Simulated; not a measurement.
# ZrSi2Pd2, PBE: a self-consistent calculation at fixed positions

Program: an electronic-structure code (development build), plane waves with its own PAW datasets. The cell is a known structure type with other elements put in, then strained and with its atoms displaced. It was generated, and needn't be a real material.

## Input

Lengths are in Å, energies in eV and positions fractional. Keys for the starting density, mixing and convergence are left out.

```yaml
crystal:
  lattice:
    - [0.175676, 4.05971, 0.048698]
    - [3.844643, 0.175676, 0.139556]
    - [1.830039, 2.05484, -4.772513]
  atoms:
    - { symbol: Zr, position: [0.011375, 0.970135, 0.012723] }
    - { symbol: Si, position: [0.386354, 0.358991, 0.241547] }
    - { symbol: Si, position: [0.630402, 0.624229, 0.772661] }
    - { symbol: Pd, position: [0.773859, 0.219689, 0.493989] }
    - { symbol: Pd, position: [0.29163, 0.733337, 0.472536] }
kpoints:
  mp_grid: { grid: [5, 5, 4], shift: [0.5, 0.0, 0.0] }
magnetization:
  spin_polarized: false
scf:
  occupations: { method: fermi_dirac }
  lower_state_search: "off"
hamiltonian:
  pseudopotentials: { kind: paw }
  xc: pbe
basis:
  ecutwfc: 420
```

## Result

- Free energy: -19404.2217 eV per cell, -3880.8443 eV per atom (its zero depends on the PAW datasets)
- Energy extrapolated to zero smearing: -19404.1781 eV per cell
- Valence electrons: 56
- k-points at the start of the run: 51
- Spin: not polarised

Electrons near each atom are the smooth valence density's integral over a sphere (radii in Å: Zr 1.40, Si 1.40, Pd 1.40). The spheres may overlap, only waves up to 11 Å⁻¹ are summed, and the values aren't ionic charges.

| Atom | Electrons |
|---|---|
| Zr 1 | 9.95 |
| Si 2 | 4.37 |
| Si 3 | 3.93 |
| Pd 4 | 17.85 |
| Pd 5 | 17.90 |

Long-wave Fourier components of the smooth valence density, as its integral over the cell times exp(-iG·r), in electrons:

| h k l | d, Å | Re | Im |
|---|---|---|---|
| 0 0 1 | 4.856 | -20.6 | -3.92 |
| 1 0 0 | 3.762 | 3.27 | -0.08 |
| 1 0 1 | 3.709 | 4.22 | -0.82 |
| 0 1 0 | 3.650 | 5.88 | 1.40 |
| 0 1 1 | 3.476 | 4.93 | 0.89 |
| 1 1 1 | 2.910 | -15.0 | -0.97 |
| 1 -1 0 | 2.666 | -13.5 | 5.89 |
| 1 1 0 | 2.576 | 25.0 | -0.58 |
| 0 1 -1 | 2.564 | 3.19 | 1.25 |
| 1 0 -1 | 2.553 | 7.85 | -0.72 |
| 1 0 2 | 2.504 | 6.66 | -1.14 |
| 0 0 2 | 2.428 | 21.9 | 3.35 |
| 1 1 2 | 2.424 | 23.3 | 2.68 |
| 0 1 2 | 2.388 | 3.00 | -0.53 |

This state isn't known to be the ground state.
